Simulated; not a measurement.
# Ca4OSb2, r2SCAN: a self-consistent calculation at fixed positions

Program: an electronic-structure code (development build), plane waves with its own PAW datasets. The cell is strained, with displaced atoms. It was generated, and needn't be a real material.

## Input

Lengths are in Å, energies in eV and positions fractional. Keys for the starting density, mixing and convergence are left out.

```yaml
crystal:
  lattice:
    - [-0.038369, 4.844115, 0.025234]
    - [4.795112, -0.038369, 0.009066]
    - [2.362532, 2.358788, -8.33957]
  atoms:
    - { symbol: Ca, position: [0.472578, 0.037425, 0.998917] }
    - { symbol: Ca, position: [0.005129, 0.505871, 0.998388] }
    - { symbol: Ca, position: [0.324218, 0.346258, 0.343547] }
    - { symbol: Ca, position: [0.702958, 0.685569, 0.678635] }
    - { symbol: O, position: [0.4827, 0.569934, 0.979375] }
    - { symbol: Sb, position: [0.165115, 0.113846, 0.727914] }
    - { symbol: Sb, position: [0.815001, 0.854497, 0.2845] }
kpoints:
  mp_grid: { grid: [4, 4, 2], shift: [0.5, 0.0, 0.5] }
magnetization:
  spin_polarized: false
scf:
  occupations: { method: gaussian, width: 0.0125 }
  lower_state_search: "off"
hamiltonian:
  pseudopotentials: { kind: paw }
  xc: r2scan
basis:
  ecutwfc: 500
```

## Result

- Free energy: -20863.2827 eV per cell, -2980.4690 eV per atom (its zero depends on the PAW datasets)
- Energy extrapolated to zero smearing: -20863.2827 eV per cell
- Valence electrons: 76
- k-points at the start of the run: 16
- Spin: not polarised

Electrons near each atom are the smooth valence density's integral over a sphere (radii in Å: Ca 1.40, O 0.95, Sb 1.40). The spheres may overlap, only waves up to 11 Å⁻¹ are summed, and the values aren't ionic charges.

| Atom | Electrons |
|---|---|
| Ca 1 | 8.49 |
| Ca 2 | 8.48 |
| Ca 3 | 8.30 |
| Ca 4 | 8.33 |
| O 5 | 5.64 |
| Sb 6 | 13.25 |
| Sb 7 | 13.20 |

Long-wave Fourier components of the smooth valence density, as the integral over the cell of the density times exp(-iG·r), in electrons:

| h k l | d, Å | Re | Im |
|---|---|---|---|
| 0 0 1 | 8.356 | 10.0 | 1.75 |
| 1 0 0 | 4.665 | -0.02 | -0.96 |
| 1 0 1 | 4.639 | 4.74 | -0.93 |
| 0 1 0 | 4.614 | 4.03 | 3.26 |
| 0 1 1 | 4.604 | 1.16 | 2.37 |
| 0 0 2 | 4.178 | -8.95 | 4.25 |
| 1 0 -1 | 3.674 | -12.2 | -3.48 |
| 0 1 -1 | 3.641 | -8.88 | -1.23 |
| 1 0 2 | 3.636 | -7.54 | -5.74 |
| 0 1 2 | 3.627 | -11.3 | -3.82 |
| 1 -1 0 | 3.435 | 23.6 | -0.41 |
| 1 1 1 | 3.381 | 23.4 | -0.94 |
| 1 -1 -1 | 3.182 | -22.2 | -0.96 |
| 1 -1 1 | 3.172 | -9.96 | 0.68 |

This state isn't known to be the ground state.
